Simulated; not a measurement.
# Li4Ga4S8, r2SCAN: a self-consistent calculation at fixed positions

Program: an electronic-structure code (development build), plane waves with its own PAW datasets. The cell is a known structure type with other elements put in, at an estimated volume, with no exact symmetry. It was generated, and needn't be a real material.

## Input

Lengths are in Å, energies in eV and positions fractional. Keys for the starting density, mixing and convergence are left out.

```yaml
crystal:
  lattice:
    - [6.47809713, -0.03696547, 0.05609752]
    - [-0.04463844, 7.74927578, 0.04206416]
    - [0.05367983, 0.03333296, 6.17441313]
  atoms:
    - { symbol: Li, position: [0.419633, 0.129932, 0.112825] }
    - { symbol: Li, position: [0.594076, 0.858126, 0.62668] }
    - { symbol: Li, position: [0.0915, 0.63446, 0.625752] }
    - { symbol: Li, position: [0.908791, 0.352537, 0.126575] }
    - { symbol: Ga, position: [0.076812, 0.124472, 0.606156] }
    - { symbol: Ga, position: [0.92394, 0.876047, 0.133179] }
    - { symbol: Ga, position: [0.434151, 0.628973, 0.123079] }
    - { symbol: Ga, position: [0.579761, 0.363283, 0.626059] }
    - { symbol: S, position: [0.096008, 0.637966, 0.995359] }
    - { symbol: S, position: [0.911504, 0.353722, 0.515178] }
    - { symbol: S, position: [0.405114, 0.13009, 0.511758] }
    - { symbol: S, position: [0.589979, 0.865205, 0.004772] }
    - { symbol: S, position: [0.066605, 0.126301, 0.995945] }
    - { symbol: S, position: [0.939134, 0.884625, 0.498263] }
    - { symbol: S, position: [0.440242, 0.620042, 0.491616] }
    - { symbol: S, position: [0.575385, 0.38636, 0.004131] }
kpoints:
  mp_grid: { grid: [3, 3, 3], shift: [0.5, 0.5, 0.5] }
magnetization:
  spin_polarized: false
scf:
  occupations: { method: cold, width: 0.0384 }
  lower_state_search: "off"
hamiltonian:
  pseudopotentials: { kind: paw }
  xc: r2scan
basis:
  ecutwfc: 500
```

## Result

- Free energy: -23246.5867 eV per cell, -1452.9117 eV per atom (its zero depends on the PAW datasets)
- Energy extrapolated to zero smearing: -23246.5867 eV per cell
- Valence electrons: 112
- k-points at the start of the run: 14
- Spin: not polarised

Electrons near each atom are the smooth valence density's integral over a sphere (radii in Å: Li 1.40, Ga 1.40, S 1.32). The spheres may overlap, only waves up to 11 Å⁻¹ are summed, and the values aren't ionic charges.

| Atom | Electrons |
|---|---|
| Li 1 | 2.96 |
| Li 2 | 3.05 |
| Li 3 | 3.02 |
| Li 4 | 3.10 |
| Ga 5 | 12.56 |
| Ga 6 | 12.28 |
| Ga 7 | 12.43 |
| Ga 8 | 12.29 |
| S 9 | 5.40 |
| S 10 | 5.53 |
| S 11 | 5.49 |
| S 12 | 5.49 |
| S 13 | 5.45 |
| S 14 | 5.54 |
| S 15 | 5.45 |
| S 16 | 5.48 |

Long-wave Fourier components of the smooth valence density, as the integral over the cell of the density times exp(-iG·r), in electrons:

| h k l | d, Å | Re | Im |
|---|---|---|---|
| 0 1 0 | 7.748 | 1.37 | -0.60 |
| 1 0 0 | 6.477 | -0.14 | 0.97 |
| 0 0 1 | 6.173 | -0.92 | -0.61 |
| 1 -1 0 | 4.998 | 23.8 | 0.31 |
| 1 1 0 | 4.941 | 24.6 | -1.50 |
| 0 1 1 | 4.854 | 16.0 | 18.1 |
| 0 1 -1 | 4.803 | -19.1 | 19.6 |
| 1 0 1 | 4.508 | -1.38 | 0.29 |
| 1 0 -1 | 4.430 | -2.02 | 1.12 |
| 1 -1 1 | 3.897 | 7.32 | 5.61 |
| 1 1 1 | 3.897 | 5.57 | 6.72 |
| 0 2 0 | 3.874 | -4.38 | -0.37 |
| 1 -1 -1 | 3.873 | -8.80 | 10.5 |
| 1 1 -1 | 3.820 | -6.42 | 8.49 |

This state isn't known to be the ground state.
